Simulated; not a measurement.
# MgCo3Dy, PBE: a self-consistent calculation at fixed positions

Program: an electronic-structure code (development build), plane waves with its own PAW datasets. The cell is a known structure type with other elements put in, at an estimated volume. It was generated, and needn't be a real material.

## Input

Lengths are in Å, energies in eV and positions fractional. Keys for the starting density, mixing and convergence are left out.

```yaml
crystal:
  lattice:
    - [4.211593, 0.0, 0.0]
    - [0.0, 4.211593, 0.0]
    - [0.0, 0.0, 4.211593]
  atoms:
    - { symbol: Mg, position: [0.5, 0.5, 0.5] }
    - { symbol: Co, position: [0.0, 0.5, 0.5] }
    - { symbol: Co, position: [0.5, 0.0, 0.5] }
    - { symbol: Co, position: [0.5, 0.5, 0.0] }
    - { symbol: Dy, position: [0.0, 0.0, 0.0] }
kpoints:
  mp_grid: { grid: [4, 4, 4], shift: [0.5, 0.5, 0.5] }
magnetization:
  spin_polarized: false
scf:
  occupations: { method: fermi_dirac }
  lower_state_search: "off"
hamiltonian:
  pseudopotentials: { kind: paw }
  xc: pbe
basis:
  ecutwfc: 420
```

## Result

- Free energy: -27898.9932 eV per cell, -5579.7986 eV per atom (its zero depends on the PAW datasets)
- Energy extrapolated to zero smearing: -27898.4833 eV per cell
- Valence electrons: 81
- k-points at the start of the run: 4
- Spin: not polarised

Electrons near each atom are the smooth valence density's integral over a sphere (radii in Å: Mg 1.40, Co 1.39, Dy 1.40). The spheres may overlap, only waves up to 11 Å⁻¹ are summed, and the values aren't ionic charges.

| Atom | Electrons |
|---|---|
| Mg 1 | 10.98 |
| Co 2 | 16.66 |
| Co 3 | 16.66 |
| Co 4 | 16.66 |
| Dy 5 | 17.83 |

Long-wave Fourier components of the smooth valence density, as its integral over the cell times exp(-iG·r), in electrons:

| h k l | d, Å | Re | Im |
|---|---|---|---|
| 0 0 1 | 4.212 | -7.30 | 0.00 |
| 0 1 0 | 4.212 | -7.30 | 0.00 |
| 1 0 0 | 4.212 | -7.30 | 0.00 |
| 0 1 1 | 2.978 | 7.11 | 0.00 |
| 0 1 -1 | 2.978 | 7.11 | 0.00 |
| 1 0 1 | 2.978 | 7.11 | 0.00 |
| 1 0 -1 | 2.978 | 7.11 | 0.00 |
| 1 1 0 | 2.978 | 7.11 | 0.00 |
| 1 -1 0 | 2.978 | 7.11 | 0.00 |
| 1 1 1 | 2.432 | 37.6 | 0.00 |
| 1 1 -1 | 2.432 | 37.6 | 0.00 |
| 1 -1 1 | 2.432 | 37.6 | 0.00 |
| 1 -1 -1 | 2.432 | 37.6 | 0.00 |
| 0 0 2 | 2.106 | 45.1 | 0.00 |

This state isn't known to be the ground state.
